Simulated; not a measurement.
# Ge2H2La, r2SCAN: a self-consistent calculation at fixed positions

Program: an electronic-structure code (development build), plane waves with its own PAW datasets. The cell is a known structure type with other elements put in, at an estimated volume. It was generated, and needn't be a real material.

## Input

Lengths are in Å, energies in eV and positions fractional. Keys for the starting density, mixing and convergence are left out.

```yaml
crystal:
  lattice:
    - [2.054077, 3.557764, 0.0]
    - [-2.054077, 3.557764, 0.0]
    - [0.0, 0.0, 6.704789]
  atoms:
    - { symbol: Ge, position: [0.3333, 0.3334, 0.27192] }
    - { symbol: Ge, position: [0.6667, 0.6666, 0.72808] }
    - { symbol: H, position: [0.3333, 0.3334, 0.6387] }
    - { symbol: H, position: [0.6667, 0.6666, 0.3613] }
    - { symbol: La, position: [0.0, 0.0, 0.0] }
kpoints:
  mp_grid: { grid: [5, 5, 3], shift: [0.0, 0.0, 0.5] }
magnetization:
  spin_polarized: false
scf:
  occupations: { method: fermi_dirac }
  lower_state_search: "off"
hamiltonian:
  pseudopotentials: { kind: paw }
  xc: r2scan
basis:
  ecutwfc: 500
```

## Result

- Free energy: -14899.0575 eV per cell, -2979.8115 eV per atom (its zero depends on the PAW datasets)
- Energy extrapolated to zero smearing: -14899.0208 eV per cell
- Valence electrons: 41
- k-points at the start of the run: 24
- Spin: not polarised

Electrons near each atom are the smooth valence density's integral over a sphere (radii in Å: Ge 1.40, H 0.66, La 1.40). The spheres may overlap, only waves up to 11 Å⁻¹ are summed, and the values aren't ionic charges.

| Atom | Electrons |
|---|---|
| Ge 1 | 12.70 |
| Ge 2 | 12.70 |
| H 3 | 0.48 |
| H 4 | 0.48 |
| La 5 | 8.30 |

Long-wave Fourier components of the smooth valence density, as its integral over the cell times exp(-iG·r), in electrons:

| h k l | d, Å | Re | Im |
|---|---|---|---|
| 0 0 1 | 6.705 | 3.97 | 0.00 |
| 0 1 0 | 3.558 | -6.16 | 0.00 |
| 1 0 0 | 3.558 | -6.15 | 0.00 |
| 1 1 0 | 3.558 | -6.15 | 0.00 |
| 0 0 2 | 3.352 | -15.1 | 0.00 |
| 0 1 1 | 3.143 | -10.1 | 0.00 |
| 0 1 -1 | 3.143 | 22.1 | 0.00 |
| 1 0 1 | 3.143 | -10.1 | 0.00 |
| 1 0 -1 | 3.143 | 22.1 | 0.00 |
| 1 1 1 | 3.143 | 22.1 | 0.00 |
| 1 1 -1 | 3.143 | -10.1 | 0.00 |
| 0 1 2 | 2.440 | 13.9 | 0.00 |
| 0 1 -2 | 2.440 | 7.90 | 0.00 |
| 1 0 2 | 2.440 | 13.8 | 0.00 |

This state isn't known to be the ground state.
